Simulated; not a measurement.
# RuBe3N, PBEsol: a self-consistent calculation at fixed positions

Program: an electronic-structure code (development build), plane waves with its own PAW datasets. The cell is a known structure type with other elements put in, at an estimated volume. It was generated, and needn't be a real material.

## Input

Lengths are in Å, energies in eV and positions fractional. Keys for the starting density, mixing and convergence are left out.

```yaml
crystal:
  lattice:
    - [3.59012091, 0.0, 0.0]
    - [0.0, 3.59012091, 0.0]
    - [0.0, 0.0, 3.59012091]
  atoms:
    - { symbol: Ru, position: [0.0, 0.0, 0.0] }
    - { symbol: Be, position: [0.0, 0.5, 0.5] }
    - { symbol: Be, position: [0.5, 0.0, 0.5] }
    - { symbol: Be, position: [0.5, 0.5, 0.0] }
    - { symbol: "N", position: [0.5, 0.5, 0.5] }
kpoints:
  mp_grid: { grid: [5, 5, 5], shift: [0.5, 0.5, 0.5] }
magnetization:
  spin_polarized: false
scf:
  occupations: { method: gaussian, width: 0.2778 }
  lower_state_search: "off"
hamiltonian:
  pseudopotentials: { kind: paw }
  xc: pbesol
basis:
  ecutwfc: 420
```

## Result

- Free energy: -6466.0970 eV per cell, -1293.2194 eV per atom (its zero depends on the PAW datasets)
- Energy extrapolated to zero smearing: -6466.0621 eV per cell
- Valence electrons: 27
- k-points at the start of the run: 10
- Spin: not polarised

Electrons near each atom are the smooth valence density's integral over a sphere (radii in Å: Ru 1.40, Be 1.31, N 1.02). The spheres may overlap, only waves up to 11 Å⁻¹ are summed, and the values aren't ionic charges.

| Atom | Electrons |
|---|---|
| Ru 1 | 15.22 |
| Be 2 | 2.63 |
| Be 3 | 2.63 |
| Be 4 | 2.63 |
| N 5 | 5.04 |

Long-wave Fourier components of the smooth valence density, as its integral over the cell times exp(-iG·r), in electrons:

| h k l | d, Å | Re | Im |
|---|---|---|---|
| 0 0 1 | 3.590 | 6.54 | 0.00 |
| 0 1 0 | 3.590 | 6.54 | 0.00 |
| 1 0 0 | 3.590 | 6.54 | 0.00 |
| 0 1 1 | 2.539 | 10.7 | 0.00 |
| 0 1 -1 | 2.539 | 10.7 | 0.00 |
| 1 0 1 | 2.539 | 10.7 | 0.00 |
| 1 0 -1 | 2.539 | 10.7 | 0.00 |
| 1 1 0 | 2.539 | 10.7 | 0.00 |
| 1 -1 0 | 2.539 | 10.7 | 0.00 |
| 1 1 1 | 2.073 | 4.12 | 0.00 |
| 1 1 -1 | 2.073 | 4.12 | 0.00 |
| 1 -1 1 | 2.073 | 4.12 | 0.00 |
| 1 -1 -1 | 2.073 | 4.12 | 0.00 |
| 0 0 2 | 1.795 | 6.34 | 0.00 |

This state isn't known to be the ground state.
